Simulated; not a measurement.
# Y4C4I4, r2SCAN: a self-consistent calculation at fixed positions

Program: an electronic-structure code (development build), plane waves with its own PAW datasets. The cell is a slab in vacuum. It was generated, and needn't be a real material.

## Input

Lengths are in Å, energies in eV and positions fractional. Keys for the starting density, mixing and convergence are left out.

```yaml
crystal:
  lattice:
    - [3.886102, 0.0, 0.0]
    - [-1.95847, 3.634551, 0.0]
    - [0.0, 0.0, 36.87517624]
  atoms:
    - { symbol: "Y", position: [0.15514, 0.422876, 0.48524376] }
    - { symbol: "Y", position: [0.202261, 0.575708, 0.76949263] }
    - { symbol: "Y", position: [0.863556, 0.743443, 0.27851961] }
    - { symbol: "Y", position: [0.885028, 0.882322, 0.56232941] }
    - { symbol: C, position: [0.424468, 0.857872, 0.23050737] }
    - { symbol: C, position: [0.433682, 0.988353, 0.5149508] }
    - { symbol: C, position: [0.583109, 0.180846, 0.24784591] }
    - { symbol: C, position: [0.603581, 0.311865, 0.53185903] }
    - { symbol: I, position: [0.176509, 0.403028, 0.33524669] }
    - { symbol: I, position: [0.208389, 0.535863, 0.61854994] }
    - { symbol: I, position: [0.84388, 0.760379, 0.4297927] }
    - { symbol: I, position: [0.861139, 0.904311, 0.71455076] }
kpoints:
  mp_grid: { grid: [5, 5, 1], shift: [0.5, 0.5, 0.0] }
magnetization:
  spin_polarized: false
scf:
  occupations: { method: fermi_dirac }
  lower_state_search: "off"
hamiltonian:
  pseudopotentials: { kind: paw }
  xc: r2scan
efield:
  axis: 3
  dipole_correction: true
basis:
  ecutwfc: 500
```

## Result

- Free energy: -46565.4158 eV per cell, -3880.4513 eV per atom (its zero depends on the PAW datasets)
- Energy extrapolated to zero smearing: -46565.3495 eV per cell
- Valence electrons: 128
- k-points at the start of the run: 13
- Spin: not polarised

Electrons near each atom are the smooth valence density's integral over a sphere (radii in Å: Y 1.40, C 1.06, I 1.40). The spheres may overlap, only waves up to 11 Å⁻¹ are summed, and the values aren't ionic charges.

| Atom | Electrons |
|---|---|
| Y 1 | 8.89 |
| Y 2 | 8.69 |
| Y 3 | 8.77 |
| Y 4 | 8.87 |
| C 5 | 3.91 |
| C 6 | 4.21 |
| C 7 | 4.09 |
| C 8 | 4.21 |
| I 9 | 15.18 |
| I 10 | 15.17 |
| I 11 | 15.18 |
| I 12 | 15.16 |

Long-wave Fourier components of the smooth valence density, as its integral over the cell times exp(-iG·r), in electrons:

| h k l | d, Å | Re | Im |
|---|---|---|---|
| 0 0 1 | 36.875 | -69.0 | 2.68 |
| 0 0 2 | 18.438 | -13.7 | 1.06 |
| 0 0 3 | 12.292 | 11.7 | 0.26 |
| 0 0 4 | 9.219 | 21.3 | -7.41 |
| 0 0 5 | 7.375 | -8.30 | 4.17 |
| 0 0 6 | 6.146 | -16.4 | 9.87 |
| 0 0 7 | 5.268 | 9.60 | -18.4 |
| 0 0 8 | 4.609 | 2.58 | 13.2 |
| 0 0 9 | 4.097 | 0.95 | 4.49 |
| 0 0 10 | 3.688 | -3.62 | -27.0 |
| 0 1 0 | 3.635 | -12.9 | 21.9 |
| 0 1 1 | 3.617 | 2.32 | -5.93 |
| 0 1 -1 | 3.617 | 17.1 | -14.0 |
| 0 1 2 | 3.566 | 0.31 | -11.6 |

This state isn't known to be the ground state.
